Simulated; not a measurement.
# TlS2Cr, r2SCAN: a self-consistent calculation at fixed positions

Program: an electronic-structure code (development build), plane waves with its own PAW datasets. The cell is a slab in vacuum. It was generated, and needn't be a real material.

## Input

Lengths are in Å, energies in eV and positions fractional. Keys for the starting density, mixing and convergence are left out.

```yaml
crystal:
  lattice:
    - [7.649173, 0.0, 0.0]
    - [-2.505065, 8.568573, 0.0]
    - [0.0, 0.0, 17.7296823]
  atoms:
    - { symbol: Tl, position: [0.507117, 0.392492, 0.50789861] }
    - { symbol: S, position: [0.179848, 0.537528, 0.49274076] }
    - { symbol: Cr, position: [0.008434, 0.288071, 0.52057799] }
    - { symbol: S, position: [0.840377, 0.675028, 0.47942201] }
kpoints:
  mp_grid: { grid: [3, 2, 1], shift: [0.0, 0.5, 0.0] }
magnetization:
  spin_polarized: false
scf:
  occupations: { method: fermi_dirac }
  lower_state_search: "off"
hamiltonian:
  pseudopotentials: { kind: paw }
  xc: r2scan
efield:
  axis: 3
  dipole_correction: true
  amplitude: 0.173
basis:
  ecutwfc: 500
```

## Result

- Free energy: -16644.4977 eV per cell, -4161.1244 eV per atom (its zero depends on the PAW datasets)
- Energy extrapolated to zero smearing: -16644.3679 eV per cell
- Valence electrons: 39
- k-points at the start of the run: 3
- Spin: not polarised

Electrons near each atom are the smooth valence density's integral over a sphere (radii in Å: Tl 1.40, S 1.32, Cr 1.40). The spheres may overlap, only waves up to 11 Å⁻¹ are summed, and the values aren't ionic charges.

| Atom | Electrons |
|---|---|
| Tl 1 | 11.10 |
| S 2 | 5.04 |
| Cr 3 | 12.75 |
| S 4 | 4.89 |

Long-wave Fourier components of the smooth valence density, as its integral over the cell times exp(-iG·r), in electrons:

| h k l | d, Å | Re | Im |
|---|---|---|---|
| 0 0 1 | 17.730 | -38.0 | 1.24 |
| 0 0 2 | 8.865 | 35.3 | -2.46 |
| 0 1 0 | 8.569 | -20.3 | -13.4 |
| 0 1 1 | 7.715 | 22.4 | 13.0 |
| 0 1 -1 | 7.715 | 17.2 | 13.5 |
| 1 0 0 | 7.342 | 6.62 | -0.54 |
| 1 0 1 | 6.783 | -5.93 | 1.11 |
| 1 0 -1 | 6.783 | -6.87 | 0.01 |
| 1 -1 0 | 6.558 | 5.37 | 4.36 |
| 0 1 2 | 6.161 | -23.4 | -12.1 |
| 0 1 -2 | 6.161 | -13.5 | -13.3 |
| 1 -1 1 | 6.151 | -6.81 | -4.40 |
| 1 -1 -1 | 6.151 | -3.69 | -4.21 |
| 0 0 3 | 5.910 | -31.3 | 3.60 |

This state isn't known to be the ground state.
